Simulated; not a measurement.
# Ca2Al4, a composed functional: a self-consistent calculation at fixed positions

Program: an electronic-structure code (development build), plane waves with its own PAW datasets. The cell is strained, with displaced atoms. It was generated, and needn't be a real material.

## Input

Lengths are in Å, energies in eV and positions fractional. Keys for the starting density, mixing and convergence are left out.

```yaml
crystal:
  lattice:
    - [-0.086834, 3.977984, 4.052837]
    - [4.014827, -0.061965, 4.027969]
    - [4.017749, 3.956036, -0.064887]
  atoms:
    - { symbol: Ca, position: [0.100124, 0.16316, 0.132701] }
    - { symbol: Ca, position: [0.868657, 0.867611, 0.860487] }
    - { symbol: Al, position: [0.522972, 0.531534, 0.463417] }
    - { symbol: Al, position: [0.045934, 0.51437, 0.480755] }
    - { symbol: Al, position: [0.543735, 0.481168, 0.959677] }
    - { symbol: Al, position: [0.5163, 0.998974, 0.498808] }
kpoints:
  mp_grid: { grid: [2, 2, 2], shift: [0, 0, 0] }
magnetization:
  spin_polarized: false
scf:
  occupations: { method: fermi_dirac }
hamiltonian:
  pseudopotentials: { kind: paw }
  xc:
    exchange: pbe
    correlation: pbe
    exx: { coeff: 0.356, omega: 0.21 }
basis:
  ecutwfc: 420
```

## Result

The hybrid ran on the mesh above. Its free energy and density were then corrected to a 4×4×4 mesh, by adding the change that a PBE run showed between the two meshes.

- Free energy: -5789.3808 eV per cell, -964.8968 eV per atom (its zero depends on the PAW datasets)
- Valence electrons: 32
- k-points at the start of the run: 8
- Spin: not polarised

Electrons near each atom are the smooth valence density's integral over a sphere (radii in Å: Ca 1.40, Al 1.40). The spheres may overlap, only waves up to 11 Å⁻¹ are summed, and the values aren't ionic charges.

| Atom | Electrons |
|---|---|
| Ca 1 | 8.45 |
| Ca 2 | 8.45 |
| Al 3 | 2.04 |
| Al 4 | 1.99 |
| Al 5 | 2.01 |
| Al 6 | 2.00 |

Long-wave Fourier components of the smooth valence density, as the integral over the cell of the density times exp(-iG·r), in electrons:

| h k l | d, Å | Re | Im |
|---|---|---|---|
| 1 0 0 | 4.719 | 7.96 | 1.51 |
| 0 0 1 | 4.685 | 6.70 | 0.04 |
| 0 1 0 | 4.682 | 5.84 | -0.59 |
| 1 1 1 | 4.586 | -9.00 | -0.49 |
| 1 1 0 | 4.072 | -1.17 | -0.04 |
| 0 1 1 | 4.058 | -2.84 | -0.24 |
| 1 0 1 | 3.997 | -0.15 | 0.25 |
| 1 0 -1 | 2.907 | 10.7 | 1.04 |
| 1 -1 0 | 2.878 | 10.2 | 2.04 |
| 0 1 -1 | 2.867 | 10.6 | -1.45 |
| 1 2 1 | 2.843 | -10.1 | 0.66 |
| 2 1 1 | 2.838 | -10.4 | -1.46 |
| 1 1 2 | 2.818 | -10.2 | -0.19 |
| 1 -1 -1 | 2.472 | 4.71 | 0.68 |

This state isn't known to be the ground state.
